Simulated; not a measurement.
# OH2, PBEsol: a self-consistent calculation at fixed positions

Program: an electronic-structure code (development build), plane waves with its own PAW datasets. The system is an isolated atom, molecule or cluster in a periodic box.

## Input

Lengths are in Å, energies in eV and positions fractional. Keys for the starting density, mixing and convergence are left out.

```yaml
crystal:
  lattice:
    - [11.335624, 0.0, 0.0]
    - [0.0, 11.600678, 0.0]
    - [0.0, 0.0, 12.012826]
  atoms:
    - { symbol: O, position: [0.472152364, 0.4783014, 0.503780905] }
    - { symbol: H, position: [0.502386541, 0.461364558, 0.445535605] }
    - { symbol: H, position: [0.527847636, 0.538635442, 0.554464395] }
kpoints:
  mp_grid: { grid: [1, 1, 1], shift: [0.0, 0.0, 0.0] }
magnetization:
  spin_polarized: false
scf:
  occupations: { method: fixed }
  lower_state_search: "off"
hamiltonian:
  pseudopotentials: { kind: paw }
  xc: pbesol
basis:
  ecutwfc: 420
```

## Result

- Free energy: -590.6393 eV per cell, -196.8798 eV per atom (its zero depends on the PAW datasets)
- Valence electrons: 8
- k-points at the start of the run: 1
- Spin: not polarised

Electrons near each atom are the smooth valence density's integral over a sphere (radii in Å: O 0.95, H 0.66). The spheres may overlap, only waves up to 11 Å⁻¹ are summed, and the values aren't ionic charges.

| Atom | Electrons |
|---|---|
| O 1 | 5.99 |
| H 2 | 1.59 |
| H 3 | 0.72 |

Long-wave Fourier components of the smooth valence density, as its integral over the cell times exp(-iG·r), in electrons:

| h k l | d, Å | Re | Im |
|---|---|---|---|
| 0 0 1 | 12.013 | -7.74 | 0.16 |
| 0 1 0 | 11.601 | -7.69 | -0.88 |
| 1 0 0 | 11.336 | -7.66 | -1.00 |
| 0 1 1 | 8.345 | 7.39 | 0.70 |
| 0 1 -1 | 8.345 | 7.48 | 1.01 |
| 1 0 1 | 8.245 | 7.40 | 0.83 |
| 1 0 -1 | 8.245 | 7.42 | 1.14 |
| 1 1 0 | 8.108 | 7.20 | 1.81 |
| 1 -1 0 | 8.108 | 7.52 | 0.13 |
| 1 1 1 | 6.720 | -6.92 | -1.64 |
| 1 1 -1 | 6.720 | -7.02 | -1.90 |
| 1 -1 1 | 6.720 | -7.32 | 0.03 |
| 1 -1 -1 | 6.720 | -7.24 | -0.29 |
| 0 0 2 | 6.006 | 7.02 | -0.30 |

This state isn't known to be the ground state.
